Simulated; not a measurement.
# N4W3, PBE: a self-consistent calculation at fixed positions

Program: an electronic-structure code (development build), plane waves with its own PAW datasets. The cell is strained, with displaced atoms. It was generated, and needn't be a real material.

## Input

Lengths are in Å, energies in eV and positions fractional. Keys for the starting density, mixing and convergence are left out.

```yaml
crystal:
  lattice:
    - [4.217053, -0.076593, -0.06819]
    - [-0.076593, 4.019441, -0.00829]
    - [-0.06819, -0.00829, 3.953427]
  atoms:
    - { symbol: "N", position: [0.486458, 0.478706, 0.511552] }
    - { symbol: "N", position: [0.54259, 0.003456, 0.023539] }
    - { symbol: "N", position: [0.990139, 0.499041, 0.982853] }
    - { symbol: "N", position: [0.980581, 0.029164, 0.467256] }
    - { symbol: W, position: [0.437183, 0.471538, 0.977664] }
    - { symbol: W, position: [0.98491, 0.467823, 0.484275] }
    - { symbol: W, position: [0.501409, 0.022864, 0.531313] }
kpoints:
  mp_grid: { grid: [4, 5, 5], shift: [0.0, 0.5, 0.0] }
magnetization:
  spin_polarized: false
scf:
  occupations: { method: fermi_dirac, width: 0.0372 }
  lower_state_search: "off"
hamiltonian:
  pseudopotentials: { kind: paw }
  xc: pbe
basis:
  ecutwfc: 420
```

## Result

- Free energy: -32687.3315 eV per cell, -4669.6188 eV per atom (its zero depends on the PAW datasets)
- Energy extrapolated to zero smearing: -32687.3239 eV per cell
- Valence electrons: 62
- k-points at the start of the run: 51
- Spin: not polarised

Electrons near each atom are the smooth valence density's integral over a sphere (radii in Å: N 1.02, W 1.40). The spheres may overlap, only waves up to 11 Å⁻¹ are summed, and the values aren't ionic charges.

| Atom | Electrons |
|---|---|
| N 1 | 5.66 |
| N 2 | 5.26 |
| N 3 | 5.28 |
| N 4 | 5.30 |
| W 5 | 13.79 |
| W 6 | 13.83 |
| W 7 | 13.76 |

Long-wave Fourier components of the smooth valence density, as its integral over the cell times exp(-iG·r), in electrons:

| h k l | d, Å | Re | Im |
|---|---|---|---|
| 1 0 0 | 4.213 | -8.88 | -1.29 |
| 0 1 0 | 4.017 | -9.19 | -6.43 |
| 0 0 1 | 3.952 | -9.14 | 1.59 |
| 1 -1 0 | 2.963 | -7.34 | 2.89 |
| 1 0 -1 | 2.932 | -7.03 | 0.61 |
| 1 1 0 | 2.855 | -7.59 | 4.11 |
| 1 0 1 | 2.835 | -5.43 | -5.46 |
| 0 1 -1 | 2.824 | -6.68 | 2.81 |
| 0 1 1 | 2.810 | -6.33 | 1.40 |
| 1 -1 -1 | 2.394 | 4.94 | 1.10 |
| 1 -1 1 | 2.349 | 5.38 | 1.07 |
| 1 1 -1 | 2.344 | 4.72 | 3.93 |
| 1 1 1 | 2.286 | 3.11 | 3.46 |
| 2 0 0 | 2.107 | 20.6 | 3.93 |

This state isn't known to be the ground state.
